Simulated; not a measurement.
# Cs2SbAgCl6, PBEsol: a self-consistent calculation at fixed positions

Program: an electronic-structure code (development build), plane waves with its own PAW datasets. The cell is a slab in vacuum. It was generated, and needn't be a real material.

## Input

Lengths are in Å, energies in eV and positions fractional. Keys for the starting density, mixing and convergence are left out.

```yaml
crystal:
  lattice:
    - [7.576151, 0.0, 0.0]
    - [-3.972631, -12.995727, 0.0]
    - [0.0, 0.0, 19.67873923]
  atoms:
    - { symbol: Cs, position: [0.225385, 0.303159, 0.43760729] }
    - { symbol: Cs, position: [0.562871, 0.043354, 0.51885733] }
    - { symbol: Sb, position: [0.797797, 0.41137, 0.56806176] }
    - { symbol: Ag, position: [0.382069, 0.653055, 0.47521701] }
    - { symbol: Cl, position: [0.535279, 0.519286, 0.5152302] }
    - { symbol: Cl, position: [0.056151, 0.501316, 0.5275094] }
    - { symbol: Cl, position: [0.239486, 0.821753, 0.44787801] }
    - { symbol: Cl, position: [0.713382, 0.81285, 0.43250336] }
    - { symbol: Cl, position: [0.084837, 0.0165, 0.50849781] }
    - { symbol: Cl, position: [0.709643, 0.28514, 0.43193824] }
kpoints:
  mp_grid: { grid: [3, 2, 1], shift: [0.5, 0.0, 0.0] }
magnetization:
  spin_polarized: false
scf:
  occupations: { method: fermi_dirac, width: 0.0925 }
  lower_state_search: "off"
hamiltonian:
  pseudopotentials: { kind: paw }
  xc: pbesol
efield:
  axis: 3
  dipole_correction: true
  amplitude: 0.125
basis:
  ecutwfc: 420
```

## Result

- Free energy: -31471.7648 eV per cell, -3147.1765 eV per atom (its zero depends on the PAW datasets)
- Energy extrapolated to zero smearing: -31471.5957 eV per cell
- Valence electrons: 94
- k-points at the start of the run: 4
- Spin: not polarised

Electrons near each atom are the smooth valence density's integral over a sphere (radii in Å: Cs 1.40, Sb 1.40, Ag 1.40, Cl 1.28). The spheres may overlap, only waves up to 11 Å⁻¹ are summed, and the values aren't ionic charges.

| Atom | Electrons |
|---|---|
| Cs 1 | 6.67 |
| Cs 2 | 6.67 |
| Sb 3 | 13.04 |
| Ag 4 | 17.76 |
| Cl 5 | 6.11 |
| Cl 6 | 6.32 |
| Cl 7 | 6.02 |
| Cl 8 | 5.99 |
| Cl 9 | 6.07 |
| Cl 10 | 6.09 |

Long-wave Fourier components of the smooth valence density, as its integral over the cell times exp(-iG·r), in electrons:

| h k l | d, Å | Re | Im |
|---|---|---|---|
| 0 0 1 | 19.679 | -88.4 | -5.05 |
| 0 1 0 | 12.996 | -19.8 | 3.91 |
| 0 1 1 | 10.844 | 23.0 | -9.01 |
| 0 1 -1 | 10.844 | 13.8 | -0.42 |
| 0 0 2 | 9.839 | 73.2 | 8.81 |
| 0 1 2 | 7.845 | -23.3 | 14.2 |
| 0 1 -2 | 7.845 | -6.09 | -0.57 |
| 1 -1 0 | 7.301 | -12.7 | 9.11 |
| 1 0 0 | 7.245 | -11.8 | -1.27 |
| 1 -1 1 | 6.845 | 18.0 | -14.2 |
| 1 -1 -1 | 6.845 | 5.17 | -4.60 |
| 1 0 1 | 6.799 | 5.37 | 6.76 |
| 1 0 -1 | 6.799 | 17.9 | -1.76 |
| 0 0 3 | 6.560 | -52.5 | -10.6 |

This state isn't known to be the ground state.
